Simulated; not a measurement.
# TlHgN3O6, r2SCAN: a self-consistent calculation at fixed positions

Program: an electronic-structure code (development build), plane waves with its own PAW datasets. The cell is strained, with displaced atoms. It was generated, and needn't be a real material.

## Input

Lengths are in Å, energies in eV and positions fractional. Keys for the starting density, mixing and convergence are left out.

```yaml
crystal:
  lattice:
    - [5.541717, 0.097065, 0.012978]
    - [0.097065, 5.350823, -0.016262]
    - [0.012978, -0.016262, 5.349109]
  atoms:
    - { symbol: Tl, position: [0.042285, 0.009826, 0.004182] }
    - { symbol: Hg, position: [0.481201, 0.494935, 0.478264] }
    - { symbol: "N", position: [0.99826, 0.48726, 0.510847] }
    - { symbol: "N", position: [0.497919, 0.972781, 0.49818] }
    - { symbol: "N", position: [0.46746, 0.544622, 0.996093] }
    - { symbol: O, position: [0.014282, 0.241521, 0.497924] }
    - { symbol: O, position: [0.001345, 0.747316, 0.502961] }
    - { symbol: O, position: [0.504271, 0.97309, 0.266752] }
    - { symbol: O, position: [0.498783, 0.974997, 0.739186] }
    - { symbol: O, position: [0.226219, 0.534704, 0.994946] }
    - { symbol: O, position: [0.735263, 0.497477, 0.006959] }
kpoints:
  mp_grid: { grid: [3, 4, 4], shift: [0.5, 0.5, 0.5] }
magnetization:
  spin_polarized: false
scf:
  occupations: { method: fermi_dirac, width: 0.0339 }
  lower_state_search: "off"
hamiltonian:
  pseudopotentials: { kind: paw }
  xc: r2scan
basis:
  ecutwfc: 500
```

## Result

- Free energy: -29826.9328 eV per cell, -2711.5393 eV per atom (its zero depends on the PAW datasets)
- Energy extrapolated to zero smearing: -29826.9056 eV per cell
- Valence electrons: 84
- k-points at the start of the run: 24
- Spin: not polarised

Electrons near each atom are the smooth valence density's integral over a sphere (radii in Å: Tl 1.40, Hg 1.40, N 1.02, O 0.95). The spheres may overlap, only waves up to 11 Å⁻¹ are summed, and the values aren't ionic charges.

| Atom | Electrons |
|---|---|
| Tl 1 | 11.11 |
| Hg 2 | 18.57 |
| N 3 | 5.29 |
| N 4 | 5.81 |
| N 5 | 5.08 |
| O 6 | 5.71 |
| O 7 | 5.58 |
| O 8 | 5.86 |
| O 9 | 5.74 |
| O 10 | 5.69 |
| O 11 | 5.46 |

Long-wave Fourier components of the smooth valence density, as its integral over the cell times exp(-iG·r), in electrons:

| h k l | d, Å | Re | Im |
|---|---|---|---|
| 1 0 0 | 5.539 | -10.8 | -5.93 |
| 0 0 1 | 5.349 | -11.5 | -2.19 |
| 0 1 0 | 5.348 | -10.9 | 3.27 |
| 1 1 0 | 3.918 | 10.5 | -3.48 |
| 1 0 1 | 3.857 | 10.8 | 1.34 |
| 1 0 -1 | 3.838 | 10.3 | -2.73 |
| 0 1 -1 | 3.794 | 9.20 | 0.07 |
| 1 -1 0 | 3.781 | 8.65 | 3.34 |
| 0 1 1 | 3.770 | 8.70 | 2.95 |
| 1 1 -1 | 3.162 | 5.44 | -1.55 |
| 1 1 1 | 3.159 | 5.17 | -5.72 |
| 1 -1 1 | 3.099 | 2.31 | -4.20 |
| 1 -1 -1 | 3.076 | 2.12 | 0.19 |
| 2 0 0 | 2.769 | 33.3 | -2.11 |

This state isn't known to be the ground state.
